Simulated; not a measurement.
# NaC2O2, PBE: a self-consistent calculation at fixed positions

Program: an electronic-structure code (development build), plane waves with its own PAW datasets. The system is an isolated atom, molecule or cluster in a periodic box.

## Input

Lengths are in Å, energies in eV and positions fractional. Keys for the starting density, mixing and convergence are left out.

```yaml
crystal:
  lattice:
    - [9.82314, 0.0, 0.0]
    - [0.0, 11.026359, 0.0]
    - [0.0, 0.0, 14.493874]
  atoms:
    - { symbol: Na, position: [0.467906025, 0.60861101, 0.521735509], spin: 1.0 }
    - { symbol: C, position: [0.496360184, 0.520690305, 0.381699004], spin: 0.0 }
    - { symbol: O, position: [0.506800137, 0.480515724, 0.310753254], spin: 0.0 }
    - { symbol: C, position: [0.521951847, 0.464783884, 0.642085991], spin: 0.0 }
    - { symbol: O, position: [0.532093975, 0.39138899, 0.689246746], spin: 0.0 }
kpoints:
  mp_grid: { grid: [1, 1, 1], shift: [0.0, 0.0, 0.0] }
magnetization:
  spin_polarized: true
scf:
  occupations: { method: fermi_dirac }
hamiltonian:
  pseudopotentials: { kind: paw }
  xc: pbe
basis:
  ecutwfc: 420
```

## Result

- Free energy: -3118.4426 eV per cell, -623.6885 eV per atom (its zero depends on the PAW datasets)
- Energy extrapolated to zero smearing: -3118.3761 eV per cell
- Valence electrons: 29
- k-points at the start of the run: 1
- Spin: collinear
- Total spin moment of the cell: about 0.9 μB

Electrons near each atom are the smooth valence density's integral over a sphere (radii in Å: Na 1.40, C 1.06, O 0.95). The spheres may overlap, only waves up to 11 Å⁻¹ are summed, and the values aren't ionic charges. The spin moments are the program's own, from other spheres that don't overlap.

| Atom | Electrons | Spin moment, μB |
|---|---|---|
| Na 1 | 8.31 | 0.02 |
| C 2 | 4.87 | 0.04 |
| O 3 | 6.02 | 0.04 |
| C 4 | 5.20 | 0.02 |
| O 5 | 6.14 | 0.02 |

Long-wave Fourier components of the smooth valence density, as its integral over the cell times exp(-iG·r), in electrons:

| h k l | d, Å | Re | Im |
|---|---|---|---|
| 0 0 1 | 14.494 | -18.4 | 1.51 |
| 0 1 0 | 11.026 | -24.6 | 0.64 |
| 1 0 0 | 9.823 | -27.5 | 0.12 |
| 0 1 1 | 8.776 | 18.2 | -3.47 |
| 0 1 -1 | 8.776 | 12.3 | -3.49 |
| 1 0 1 | 8.132 | 16.3 | -0.40 |
| 1 0 -1 | 8.132 | 18.4 | 2.20 |
| 1 1 0 | 7.335 | 25.3 | -0.82 |
| 1 -1 0 | 7.335 | 21.4 | 0.32 |
| 0 0 2 | 7.247 | -0.76 | -2.09 |
| 1 1 1 | 6.544 | -17.9 | 3.42 |
| 1 1 -1 | 6.544 | -14.0 | 1.98 |
| 1 -1 1 | 6.544 | -9.50 | -4.86 |
| 1 -1 -1 | 6.544 | -16.7 | -2.91 |

This state isn't known to be the ground state.
